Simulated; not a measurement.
# K2ScF6Eu, a composed functional: a self-consistent calculation at fixed positions

Program: an electronic-structure code (development build), plane waves with its own PAW datasets. The cell is a known structure type with other elements put in, at an estimated volume. It was generated, and needn't be a real material.

## Input

Lengths are in Å, energies in eV and positions fractional. Keys for the starting density, mixing and convergence are left out.

```yaml
crystal:
  lattice:
    - [0.0, 4.392662, 4.392662]
    - [4.392662, 0.0, 4.392662]
    - [4.392662, 4.392662, 0.0]
  atoms:
    - { symbol: K, position: [0.25, 0.25, 0.25] }
    - { symbol: K, position: [0.75, 0.75, 0.75] }
    - { symbol: Sc, position: [0.0, 0.0, 0.0] }
    - { symbol: F, position: [0.7658, 0.2342, 0.2342] }
    - { symbol: F, position: [0.2342, 0.7658, 0.2342] }
    - { symbol: F, position: [0.2342, 0.7658, 0.7658] }
    - { symbol: F, position: [0.7658, 0.2342, 0.7658] }
    - { symbol: F, position: [0.2342, 0.2342, 0.7658] }
    - { symbol: F, position: [0.7658, 0.7658, 0.2342] }
    - { symbol: Eu, position: [0.5, 0.5, 0.5] }
kpoints:
  mp_grid: { grid: [4, 4, 4], shift: [0.0, 0.0, 0.0] }
magnetization:
  spin_polarized: false
scf:
  occupations: { method: fermi_dirac }
  lower_state_search: "off"
hamiltonian:
  pseudopotentials: { kind: paw }
  xc: { exchange: pbe, correlation: vwn5 }
basis:
  ecutwfc: 420
```

## Result

- Free energy: -19030.7816 eV per cell, -1903.0782 eV per atom (its zero depends on the PAW datasets)
- Energy extrapolated to zero smearing: -19030.5033 eV per cell
- Valence electrons: 88
- k-points at the start of the run: 8
- Spin: not polarised

Electrons near each atom are the smooth valence density's integral over a sphere (radii in Å: K 1.40, Sc 1.40, F 0.96, Eu 1.40). The spheres may overlap, only waves up to 11 Å⁻¹ are summed, and the values aren't ionic charges.

| Atom | Electrons |
|---|---|
| K 1 | 7.82 |
| K 2 | 7.82 |
| Sc 3 | 10.12 |
| F 4 | 6.75 |
| F 5 | 6.75 |
| F 6 | 6.75 |
| F 7 | 6.75 |
| F 8 | 6.75 |
| F 9 | 6.75 |
| Eu 10 | 14.97 |

Long-wave Fourier components of the smooth valence density, as its integral over the cell times exp(-iG·r), in electrons:

| h k l | d, Å | Re | Im |
|---|---|---|---|
| 0 0 1 | 5.072 | -0.94 | 0.00 |
| 0 1 0 | 5.072 | -0.94 | 0.00 |
| 1 0 0 | 5.072 | -0.94 | 0.00 |
| 1 1 1 | 5.072 | -0.94 | 0.00 |
| 0 1 1 | 4.393 | 20.6 | 0.00 |
| 1 0 1 | 4.393 | 20.6 | 0.00 |
| 1 1 0 | 4.393 | 20.6 | 0.00 |
| 0 1 -1 | 3.106 | 16.2 | 0.00 |
| 1 0 -1 | 3.106 | 16.2 | 0.00 |
| 1 1 2 | 3.106 | 16.2 | 0.00 |
| 1 2 1 | 3.106 | 16.2 | 0.00 |
| 1 -1 0 | 3.106 | 16.2 | 0.00 |
| 2 1 1 | 3.106 | 16.2 | 0.00 |
| 0 1 2 | 2.649 | -4.03 | 0.00 |

A later search on this cell and these settings reached a state 5.2 meV per atom lower, so the state above isn't the ground state.
